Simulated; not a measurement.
# VCa2N2, PBE0: a self-consistent calculation at fixed positions

Program: an electronic-structure code (development build), plane waves with its own PAW datasets. The cell is a known structure type with other elements put in, at an estimated volume. It was generated, and needn't be a real material.

## Input

Lengths are in Å, energies in eV and positions fractional. Keys for the starting density, mixing and convergence are left out.

```yaml
crystal:
  lattice:
    - [0.0, 3.558733, 0.0]
    - [3.558733, 0.0, 0.0]
    - [1.779366, 1.779366, -6.285406]
  atoms:
    - { symbol: V, position: [0.0, 0.0, 0.0], spin: 2.0 }
    - { symbol: Ca, position: [0.336, 0.336, 0.328] }
    - { symbol: Ca, position: [0.664, 0.664, 0.672] }
    - { symbol: "N", position: [0.1455, 0.1455, 0.709] }
    - { symbol: "N", position: [0.8545, 0.8545, 0.291] }
kpoints:
  mp_grid: { grid: [5, 5, 3], shift: [0, 0, 0] }
magnetization:
  spin_polarized: true
scf:
  occupations: { method: gaussian, width: 0.0419 }
hamiltonian:
  pseudopotentials: { kind: paw }
  xc: pbe0
basis:
  ecutwfc: 420
```

## Result

- Free energy: -7319.0008 eV per cell, -1463.8002 eV per atom (its zero depends on the PAW datasets)
- Energy extrapolated to zero smearing: -7319.0005 eV per cell
- Valence electrons: 43
- k-points at the start of the run: 24
- Spin: collinear
- Total spin moment of the cell: about 1.4 μB

Electrons near each atom are the smooth valence density's integral over a sphere (radii in Å: V 1.40, Ca 1.40, N 1.02). The spheres may overlap, only waves up to 11 Å⁻¹ are summed, and the values aren't ionic charges. The spin moments are the program's own, from other spheres that don't overlap.

| Atom | Electrons | Spin moment, μB |
|---|---|---|
| V 1 | 12.72 | 1.00 |
| Ca 2 | 8.60 | 0.00 |
| Ca 3 | 8.60 | 0.00 |
| N 4 | 4.92 | -0.06 |
| N 5 | 4.92 | -0.06 |

Long-wave Fourier components of the smooth valence density, as its integral over the cell times exp(-iG·r), in electrons:

| h k l | d, Å | Re | Im |
|---|---|---|---|
| 0 0 1 | 6.285 | 1.15 | 0.00 |
| 0 1 0 | 3.424 | 7.34 | 0.00 |
| 0 1 1 | 3.424 | 7.34 | 0.00 |
| 1 0 0 | 3.424 | 7.34 | 0.00 |
| 1 0 1 | 3.424 | 7.34 | 0.00 |
| 0 0 2 | 3.143 | -4.55 | 0.00 |
| 0 1 2 | 2.712 | 12.0 | 0.00 |
| 0 1 -1 | 2.712 | 12.0 | 0.00 |
| 1 0 2 | 2.712 | 12.0 | 0.00 |
| 1 0 -1 | 2.712 | 12.0 | 0.00 |
| 1 1 1 | 2.516 | 22.7 | 0.00 |
| 1 -1 0 | 2.516 | 22.7 | 0.00 |
| 1 1 0 | 2.336 | 1.08 | 0.00 |
| 1 1 2 | 2.336 | 1.08 | 0.00 |

This state isn't known to be the ground state. A hybrid can settle in a wrong state on a partly filled d or f shell, so these values are doubtful.
